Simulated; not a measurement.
# Cs2PtCl6, PBE: a self-consistent calculation at fixed positions

Program: an electronic-structure code (development build), plane waves with its own PAW datasets. The cell is a known structure type with other elements put in, at an estimated volume. It was generated, and needn't be a real material.

## Input

Lengths are in Å, energies in eV and positions fractional. Keys for the starting density, mixing and convergence are left out.

```yaml
crystal:
  lattice:
    - [0.0, 4.950871, 4.950871]
    - [4.950871, 0.0, 4.950871]
    - [4.950871, 4.950871, 0.0]
  atoms:
    - { symbol: Cs, position: [0.25, 0.25, 0.25] }
    - { symbol: Cs, position: [0.75, 0.75, 0.75] }
    - { symbol: Pt, position: [0.0, 0.0, 0.0] }
    - { symbol: Cl, position: [0.76, 0.24, 0.24] }
    - { symbol: Cl, position: [0.24, 0.76, 0.24] }
    - { symbol: Cl, position: [0.24, 0.76, 0.76] }
    - { symbol: Cl, position: [0.76, 0.24, 0.76] }
    - { symbol: Cl, position: [0.24, 0.24, 0.76] }
    - { symbol: Cl, position: [0.76, 0.76, 0.24] }
kpoints:
  mp_grid: { grid: [3, 3, 3], shift: [0.0, 0.0, 0.0] }
magnetization:
  spin_polarized: false
scf:
  occupations: { method: gaussian, width: 0.0898 }
  lower_state_search: "off"
hamiltonian:
  pseudopotentials: { kind: paw }
  xc: pbe
basis:
  ecutwfc: 420
```

## Result

- Free energy: -30352.5728 eV per cell, -3372.5081 eV per atom (its zero depends on the PAW datasets)
- Energy extrapolated to zero smearing: -30352.5728 eV per cell
- Valence electrons: 78
- k-points at the start of the run: 4
- Spin: not polarised

Electrons near each atom are the smooth valence density's integral over a sphere (radii in Å: Cs 1.40, Pt 1.40, Cl 1.28). The spheres may overlap, only waves up to 11 Å⁻¹ are summed, and the values aren't ionic charges.

| Atom | Electrons |
|---|---|
| Cs 1 | 6.71 |
| Cs 2 | 6.71 |
| Pt 3 | 16.99 |
| Cl 4 | 6.21 |
| Cl 5 | 6.21 |
| Cl 6 | 6.21 |
| Cl 7 | 6.21 |
| Cl 8 | 6.21 |
| Cl 9 | 6.21 |

Long-wave Fourier components of the smooth valence density, as its integral over the cell times exp(-iG·r), in electrons:

| h k l | d, Å | Re | Im |
|---|---|---|---|
| 0 0 1 | 5.717 | 17.5 | 0.00 |
| 0 1 0 | 5.717 | 17.5 | 0.00 |
| 1 0 0 | 5.717 | 17.5 | 0.00 |
| 1 1 1 | 5.717 | 17.5 | 0.00 |
| 0 1 1 | 4.951 | 13.9 | 0.00 |
| 1 0 1 | 4.951 | 13.9 | 0.00 |
| 1 1 0 | 4.951 | 13.9 | 0.00 |
| 0 1 -1 | 3.501 | 11.5 | 0.00 |
| 1 0 -1 | 3.501 | 11.5 | 0.00 |
| 1 1 2 | 3.501 | 11.5 | 0.00 |
| 1 -1 0 | 3.501 | 11.5 | 0.00 |
| 1 2 1 | 3.501 | 11.5 | 0.00 |
| 2 1 1 | 3.501 | 11.5 | 0.00 |
| 0 1 2 | 2.986 | 10.2 | 0.00 |

This state isn't known to be the ground state.
